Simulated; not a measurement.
# Ni8W2Mg3Se3, PBE: a self-consistent calculation at fixed positions

Program: an electronic-structure code (development build), plane waves with its own PAW datasets. The cell is a stack of two films. It was generated, and needn't be a real material.

## Input

Lengths are in Å, energies in eV and positions fractional. Keys for the starting density, mixing and convergence are left out.

```yaml
crystal:
  lattice:
    - [3.790961, -0.0493, -0.128784]
    - [1.944663, -3.697407, -0.114472]
    - [-0.640172, 0.249536, 18.466397]
  atoms:
    - { symbol: Ni, position: [0.685917, 0.995649, 0.069189] }
    - { symbol: Ni, position: [0.23054, 0.001114, 0.301052] }
    - { symbol: Ni, position: [0.600939, 0.166124, 0.20679] }
    - { symbol: Ni, position: [0.083463, 0.174539, 0.436569] }
    - { symbol: Ni, position: [0.28401, 0.783137, 0.160541] }
    - { symbol: Ni, position: [0.771925, 0.805634, 0.396271] }
    - { symbol: Ni, position: [0.391972, 0.584155, 0.024753] }
    - { symbol: Ni, position: [0.917155, 0.537028, 0.252869] }
    - { symbol: W, position: [0.976642, 0.40033, 0.112073] }
    - { symbol: W, position: [0.482775, 0.382664, 0.346828] }
    - { symbol: Mg, position: [0.173871, 0.496368, 0.609929] }
    - { symbol: Mg, position: [0.865763, 0.157515, 0.764692] }
    - { symbol: Mg, position: [0.483032, 0.857566, 0.926957] }
    - { symbol: Se, position: [0.808468, 0.192028, 0.526975] }
    - { symbol: Se, position: [0.50962, 0.862498, 0.688093] }
    - { symbol: Se, position: [0.19096, 0.518827, 0.853665] }
kpoints:
  mp_grid: { grid: [5, 5, 1], shift: [0.5, 0.5, 0.5] }
magnetization:
  spin_polarized: false
scf:
  occupations: { method: fermi_dirac }
  lower_state_search: "off"
hamiltonian:
  pseudopotentials: { kind: paw }
  xc: pbe
basis:
  ecutwfc: 420
```

## Result

- Free energy: -89668.4012 eV per cell, -5604.2751 eV per atom (its zero depends on the PAW datasets)
- Energy extrapolated to zero smearing: -89668.2351 eV per cell
- Valence electrons: 250
- k-points at the start of the run: 13
- Spin: not polarised

Electrons near each atom are the smooth valence density's integral over a sphere (radii in Å: Ni 1.38, W 1.40, Mg 1.40, Se 1.40). The spheres may overlap, only waves up to 11 Å⁻¹ are summed, and the values aren't ionic charges.

| Atom | Electrons |
|---|---|
| Ni 1 | 18.10 |
| Ni 2 | 18.24 |
| Ni 3 | 17.94 |
| Ni 4 | 18.20 |
| Ni 5 | 18.08 |
| Ni 6 | 17.98 |
| Ni 7 | 17.78 |
| Ni 8 | 18.04 |
| W 9 | 12.56 |
| W 10 | 12.58 |
| Mg 11 | 8.90 |
| Mg 12 | 8.88 |
| Mg 13 | 9.02 |
| Se 14 | 15.42 |
| Se 15 | 15.21 |
| Se 16 | 15.15 |

Long-wave Fourier components of the smooth valence density, as its integral over the cell times exp(-iG·r), in electrons:

| h k l | d, Å | Re | Im |
|---|---|---|---|
| 0 0 1 | 18.429 | 4.30 | -64.9 |
| 0 0 2 | 9.215 | -13.8 | -4.81 |
| 0 0 3 | 6.143 | 1.53 | -17.2 |
| 0 0 4 | 4.607 | -6.68 | -1.03 |
| 0 0 5 | 3.686 | 1.73 | -22.6 |
| 0 1 0 | 3.671 | 12.5 | 1.27 |
| 0 1 -1 | 3.618 | -11.6 | 35.4 |
| 0 1 1 | 3.583 | -20.2 | 16.3 |
| 0 1 -2 | 3.441 | -4.59 | -1.67 |
| 1 1 0 | 3.398 | -2.77 | 0.02 |
| 1 1 -1 | 3.386 | 13.1 | 16.0 |
| 0 1 2 | 3.380 | 1.28 | -4.75 |
| 1 0 0 | 3.329 | -5.20 | -2.20 |
| 1 0 -1 | 3.304 | -34.8 | -9.79 |

This state isn't known to be the ground state.
